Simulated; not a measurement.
# Be8, PBE: a self-consistent calculation at fixed positions

Program: an electronic-structure code (development build), plane waves with its own PAW datasets. The cell is strained, with displaced atoms. It was generated, and needn't be a real material.

## Input

Lengths are in Å, energies in eV and positions fractional. Keys for the starting density, mixing and convergence are left out.

```yaml
crystal:
  lattice:
    - [2.290497, 0.033942, -3.619779]
    - [-2.336106, 4.050873, -0.067021]
    - [2.358535, -0.047324, 3.663458]
  atoms:
    - { symbol: Be, position: [0.065129, 0.332144, 0.30923] }
    - { symbol: Be, position: [0.105137, 0.872453, 0.301264] }
    - { symbol: Be, position: [0.562081, 0.306822, 0.79204] }
    - { symbol: Be, position: [0.544102, 0.832821, 0.830245] }
    - { symbol: Be, position: [0.488676, 0.173604, 0.147423] }
    - { symbol: Be, position: [0.48464, 0.702506, 0.24268] }
    - { symbol: Be, position: [0.984387, 0.140186, 0.710461] }
    - { symbol: Be, position: [0.953093, 0.623342, 0.696106] }
kpoints:
  mp_grid: { grid: [5, 5, 5], shift: [0.0, 0.0, 0.5] }
magnetization:
  spin_polarized: false
scf:
  occupations: { method: fermi_dirac, width: 0.0327 }
  lower_state_search: "off"
hamiltonian:
  pseudopotentials: { kind: paw }
  xc: pbe
basis:
  ecutwfc: 420
```

## Result

- Free energy: -740.8251 eV per cell, -92.6031 eV per atom (its zero depends on the PAW datasets)
- Energy extrapolated to zero smearing: -740.8241 eV per cell
- Valence electrons: 16
- k-points at the start of the run: 63
- Spin: not polarised

Electrons near each atom are the smooth valence density's integral over a sphere (radii in Å: Be 1.31). The spheres may overlap, only waves up to 11 Å⁻¹ are summed, and the values aren't ionic charges.

| Atom | Electrons |
|---|---|
| Be 1 | 2.22 |
| Be 2 | 2.21 |
| Be 3 | 2.29 |
| Be 4 | 2.31 |
| Be 5 | 2.42 |
| Be 6 | 2.20 |
| Be 7 | 2.21 |
| Be 8 | 2.18 |

Long-wave Fourier components of the smooth valence density, as its integral over the cell times exp(-iG·r), in electrons:

| h k l | d, Å | Re | Im |
|---|---|---|---|
| 0 1 0 | 4.043 | 0.51 | -0.26 |
| 1 0 -1 | 3.640 | -0.45 | 0.09 |
| 0 1 -1 | 3.574 | 0.11 | -0.04 |
| 0 0 1 | 3.527 | 0.14 | 0.07 |
| 1 0 0 | 3.512 | -0.23 | -0.13 |
| 1 -1 0 | 3.492 | -0.38 | -0.03 |
| 1 1 -1 | 2.736 | 0.08 | 0.47 |
| 1 -1 -1 | 2.676 | -0.37 | -0.14 |
| 1 -1 1 | 2.324 | -0.03 | -0.08 |
| 0 2 -1 | 2.244 | -0.35 | -0.11 |
| 1 1 0 | 2.222 | -0.09 | -0.14 |
| 0 1 1 | 2.210 | 0.16 | -0.11 |
| 1 -2 0 | 2.207 | 0.28 | 0.07 |
| 1 1 -2 | 2.106 | -0.25 | 0.09 |

This state isn't known to be the ground state.
